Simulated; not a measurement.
# Si4Ce2Mn2, PBE: a self-consistent calculation at fixed positions

Program: an electronic-structure code (development build), plane waves with its own PAW datasets. The cell matches entry 1528025 of the Crystallography Open Database, at 0.984 times its volume per atom.

## Input

Lengths are in Å, energies in eV and positions fractional. Keys for the starting density, mixing and convergence are left out.

```yaml
crystal:
  lattice:
    - [2.04049634, 8.69674915, 0.0]
    - [2.04049634, -8.69674915, 0.0]
    - [0.0, 0.0, -4.00471151]
  atoms:
    - { symbol: Si, position: [0.465, 0.535, 0.75], spin: 0.0 }
    - { symbol: Si, position: [0.535, 0.465, 0.25], spin: 0.0 }
    - { symbol: Ce, position: [0.1013, 0.8987, 0.75], spin: 1.0 }
    - { symbol: Ce, position: [0.8987, 0.1013, 0.25], spin: 1.0 }
    - { symbol: Si, position: [0.3246, 0.6754, 0.75], spin: 0.0 }
    - { symbol: Si, position: [0.6754, 0.3246, 0.25], spin: 0.0 }
    - { symbol: Mn, position: [0.751, 0.249, 0.75], spin: 4.5 }
    - { symbol: Mn, position: [0.249, 0.751, 0.25], spin: 4.5 }
kpoints:
  mp_grid: { grid: [5, 5, 5], shift: [0.0, 0.0, 0.0] }
magnetization:
  spin_polarized: true
scf:
  occupations: { method: tetrahedron }
hamiltonian:
  pseudopotentials: { kind: paw }
  xc: pbe
basis:
  ecutwfc: 420
```

## Result

- Free energy: -23497.0127 eV per cell, -2937.1266 eV per atom (its zero depends on the PAW datasets)
- Valence electrons: 70
- k-points at the start of the run: 27
- Spin: collinear
- Total spin moment of the cell: about 4.3 μB

Electrons near each atom are the smooth valence density's integral over a sphere (radii in Å: Si 1.40, Ce 1.40, Mn 1.40). The spheres may overlap, only waves up to 11 Å⁻¹ are summed, and the values aren't ionic charges. The spin moments are the program's own, from other spheres that don't overlap.

| Atom | Electrons | Spin moment, μB |
|---|---|---|
| Si 1 | 3.63 | 0.00 |
| Si 2 | 3.63 | 0.00 |
| Ce 3 | 9.37 | 0.23 |
| Ce 4 | 9.37 | 0.23 |
| Si 5 | 3.71 | -0.06 |
| Si 6 | 3.71 | -0.06 |
| Mn 7 | 14.70 | 1.87 |
| Mn 8 | 14.70 | 1.87 |

Long-wave Fourier components of the smooth valence density, as its integral over the cell times exp(-iG·r), in electrons:

| h k l | d, Å | Re | Im |
|---|---|---|---|
| 1 -1 0 | 8.697 | -20.2 | 0.00 |
| 2 -2 0 | 4.348 | 14.2 | 0.00 |
| 0 1 0 | 3.973 | 5.40 | 0.00 |
| 1 0 0 | 3.973 | 5.40 | 0.00 |
| 1 -1 1 | 3.638 | 7.08 | 0.00 |
| 1 -1 -1 | 3.638 | -7.08 | 0.00 |
| 1 -2 0 | 3.337 | -3.37 | 0.00 |
| 2 -1 0 | 3.337 | -3.37 | 0.00 |
| 2 -2 1 | 2.946 | 5.82 | 0.00 |
| 2 -2 -1 | 2.946 | -5.82 | 0.00 |
| 3 -3 0 | 2.899 | -24.5 | 0.00 |
| 0 1 1 | 2.821 | 13.3 | 0.00 |
| 0 1 -1 | 2.821 | -13.3 | 0.00 |
| 1 0 1 | 2.821 | -13.3 | 0.00 |

This state isn't known to be the ground state. An open f shell has many self-consistent states, and a run often ends in a higher one.
